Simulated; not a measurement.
# RhSn2Li, PBE with spin-orbit coupling: a self-consistent calculation at fixed positions

Program: an electronic-structure code (development build), plane waves with its own PAW datasets. The cell is a known structure type with other elements put in, then strained and with its atoms displaced. It was generated, and needn't be a real material.

## Input

Lengths are in Å, energies in eV and positions fractional. Keys for the starting density, mixing and convergence are left out.

```yaml
crystal:
  lattice:
    - [0.152156, 3.199665, 3.429721]
    - [3.40002, 0.008516, 3.573361]
    - [3.246892, 3.190177, 0.161644]
  atoms:
    - { symbol: Rh, position: [0.527316, 0.508576, 0.486427], spin: 1, spin_axis: [0.71286, 0.70041, 0.03549] }
    - { symbol: Sn, position: [0.14569, 0.481221, 0.175072] }
    - { symbol: Sn, position: [0.710983, 0.770099, 0.689629] }
    - { symbol: Li, position: [0.919545, 0.001303, 0.058901] }
kpoints:
  mp_grid: { grid: [5, 5, 5], shift: [0.0, 0.5, 0.0] }
magnetization:
  noncollinear: true
  spin_orbit: true
scf:
  occupations: { method: fermi_dirac }
hamiltonian:
  pseudopotentials: { kind: paw_fr }
  xc: pbe
basis:
  ecutwfc: 420
```

## Result

- Free energy: -18660.5172 eV per cell, -4665.1293 eV per atom (its zero depends on the PAW datasets)
- Energy extrapolated to zero smearing: -18660.4877 eV per cell
- Valence electrons: 48
- k-points at the start of the run: 125
- Spin: spinor wavefunctions, with every site's spin moment under 0.01 μB

Electrons near each atom are the smooth valence density's integral over a sphere (radii in Å: Rh 1.40, Sn 1.40, Li 1.40). The spheres may overlap, only waves up to 11 Å⁻¹ are summed, and the values aren't ionic charges.

| Atom | Electrons |
|---|---|
| Rh 1 | 16.43 |
| Sn 2 | 12.65 |
| Sn 3 | 12.49 |
| Li 4 | 3.52 |

Long-wave Fourier components of the smooth valence density, as its integral over the cell times exp(-iG·r), in electrons:

| h k l | d, Å | Re | Im |
|---|---|---|---|
| 1 1 1 | 3.906 | -2.75 | 2.78 |
| 0 1 0 | 3.893 | -19.2 | 9.31 |
| 1 0 0 | 3.682 | -6.97 | 4.88 |
| 0 0 1 | 3.668 | -9.69 | -1.49 |
| 1 1 0 | 3.410 | -1.94 | 3.71 |
| 0 1 1 | 3.237 | 0.00 | 4.69 |
| 1 0 1 | 3.191 | 2.50 | -13.6 |
| 1 2 1 | 2.463 | 15.1 | -5.62 |
| 2 1 1 | 2.336 | 19.8 | 4.68 |
| 0 1 -1 | 2.323 | 12.8 | -9.49 |
| 1 -1 0 | 2.273 | 11.8 | 7.25 |
| 1 1 2 | 2.272 | 19.4 | 4.70 |
| 1 0 -1 | 2.247 | 20.4 | -0.51 |
| 2 2 1 | 2.091 | -13.6 | 5.67 |

This state isn't known to be the ground state.
